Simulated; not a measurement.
# Tl, a composed functional: a self-consistent calculation at fixed positions

Program: an electronic-structure code (development build), plane waves with its own PAW datasets. The cell matches entry 1540913 of the Crystallography Open Database, at 0.497 times its volume per atom.

## Input

Lengths are in Å, energies in eV and positions fractional. Keys for the starting density, mixing and convergence are left out.

```yaml
crystal:
  lattice:
    - [-1.936427, 1.936427, 1.936427]
    - [1.936427, -1.936427, 1.936427]
    - [1.936427, 1.936427, -1.936427]
  atoms:
    - { symbol: Tl, position: [0.0, 0.0, 0.0] }
kpoints:
  mp_grid: { grid: [4, 4, 4], shift: [0, 0, 0] }
magnetization:
  spin_polarized: false
scf:
  occupations: { method: fermi_dirac, width: 0.0117 }
hamiltonian:
  pseudopotentials: { kind: paw }
  xc: { exchange: pbesol, correlation: pbesol, exx: { coeff: 0.152 } }
basis:
  ecutwfc: 420
```

## Result

The hybrid ran on the mesh above. Its free energy and density were then corrected to a 7×7×7 mesh, by adding the change that a PBEsol run showed between the two meshes.

- Free energy: -11320.9471 eV per cell, -11320.9471 eV per atom (its zero depends on the PAW datasets)
- Valence electrons: 13
- k-points at the start of the run: 8
- Spin: not polarised

Electrons near each atom are the smooth valence density's integral over a sphere (radii in Å: Tl 1.40). The spheres may overlap, only waves up to 11 Å⁻¹ are summed, and the values aren't ionic charges.

| Atom | Electrons |
|---|---|
| Tl 1 | 11.23 |

Long-wave Fourier components of the smooth valence density, as its integral over the cell times exp(-iG·r), in electrons:

| h k l | d, Å | Re | Im |
|---|---|---|---|
| 0 0 1 | 2.739 | 6.20 | 0.00 |
| 0 1 0 | 2.739 | 6.20 | 0.00 |
| 0 1 -1 | 2.739 | 6.20 | 0.00 |
| 1 0 0 | 2.739 | 6.20 | 0.00 |
| 1 0 -1 | 2.739 | 6.20 | 0.00 |
| 1 -1 0 | 2.739 | 6.20 | 0.00 |
| 1 1 -1 | 1.936 | 3.58 | 0.00 |
| 1 -1 1 | 1.936 | 3.58 | 0.00 |
| 1 -1 -1 | 1.936 | 3.58 | 0.00 |
| 0 1 1 | 1.581 | 2.23 | 0.00 |
| 0 1 -2 | 1.581 | 2.23 | 0.00 |
| 0 2 -1 | 1.581 | 2.23 | 0.00 |
| 1 0 1 | 1.581 | 2.23 | 0.00 |
| 1 0 -2 | 1.581 | 2.23 | 0.00 |

A later search on this cell and these settings reached a state 36 meV per atom lower, so the state above isn't the ground state.
